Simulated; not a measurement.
# HoS2Tl, PBE: a self-consistent calculation at fixed positions

Program: an electronic-structure code (development build), plane waves with its own PAW datasets. The cell is a known structure type with other elements put in, then strained and with its atoms displaced. It was generated, and needn't be a real material.

## Input

Lengths are in Å, energies in eV and positions fractional. Keys for the starting density, mixing and convergence are left out.

```yaml
crystal:
  lattice:
    - [2.067108, 3.432983, 0.01158]
    - [-1.86451, 3.316013, -0.141063]
    - [0.22072, -2.390837, 7.670247]
  atoms:
    - { symbol: Ho, position: [0.970253, 0.990538, 0.016699] }
    - { symbol: S, position: [0.24274, 0.307143, 0.833474] }
    - { symbol: S, position: [0.702008, 0.723023, 0.181587] }
    - { symbol: Tl, position: [0.426779, 0.483878, 0.493707] }
kpoints:
  mp_grid: { grid: [5, 6, 3], shift: [0.5, 0.5, 0.5] }
magnetization:
  spin_polarized: false
scf:
  occupations: { method: fermi_dirac }
  lower_state_search: "off"
hamiltonian:
  pseudopotentials: { kind: paw }
  xc: pbe
basis:
  ecutwfc: 420
```

## Result

- Free energy: -24569.8249 eV per cell, -6142.4562 eV per atom (its zero depends on the PAW datasets)
- Energy extrapolated to zero smearing: -24569.5200 eV per cell
- Valence electrons: 46
- k-points at the start of the run: 45
- Spin: not polarised

Electrons near each atom are the smooth valence density's integral over a sphere (radii in Å: Ho 1.40, S 1.32, Tl 1.40). The spheres may overlap, only waves up to 11 Å⁻¹ are summed, and the values aren't ionic charges.

| Atom | Electrons |
|---|---|
| Ho 1 | 19.19 |
| S 2 | 5.39 |
| S 3 | 5.45 |
| Tl 4 | 11.13 |

Long-wave Fourier components of the smooth valence density, as its integral over the cell times exp(-iG·r), in electrons:

| h k l | d, Å | Re | Im |
|---|---|---|---|
| 0 0 1 | 7.605 | 12.6 | -2.68 |
| 0 0 2 | 3.803 | 19.4 | -2.17 |
| 1 0 0 | 3.466 | 6.62 | -0.90 |
| 1 1 -1 | 3.352 | 6.41 | 1.10 |
| 1 0 -1 | 3.286 | 15.0 | 5.95 |
| 0 1 -1 | 3.244 | 15.6 | 3.08 |
| 0 1 0 | 3.226 | 5.14 | 0.28 |
| 1 1 0 | 3.195 | 14.5 | 6.95 |
| 1 0 1 | 3.038 | 24.3 | 5.05 |
| 1 1 -2 | 2.954 | 22.4 | 9.83 |
| 0 1 -2 | 2.790 | 3.09 | 3.31 |
| 0 1 1 | 2.755 | 22.2 | -0.18 |
| 1 0 -2 | 2.706 | 2.77 | 1.70 |
| 1 1 1 | 2.658 | 4.11 | -1.72 |

This state isn't known to be the ground state.
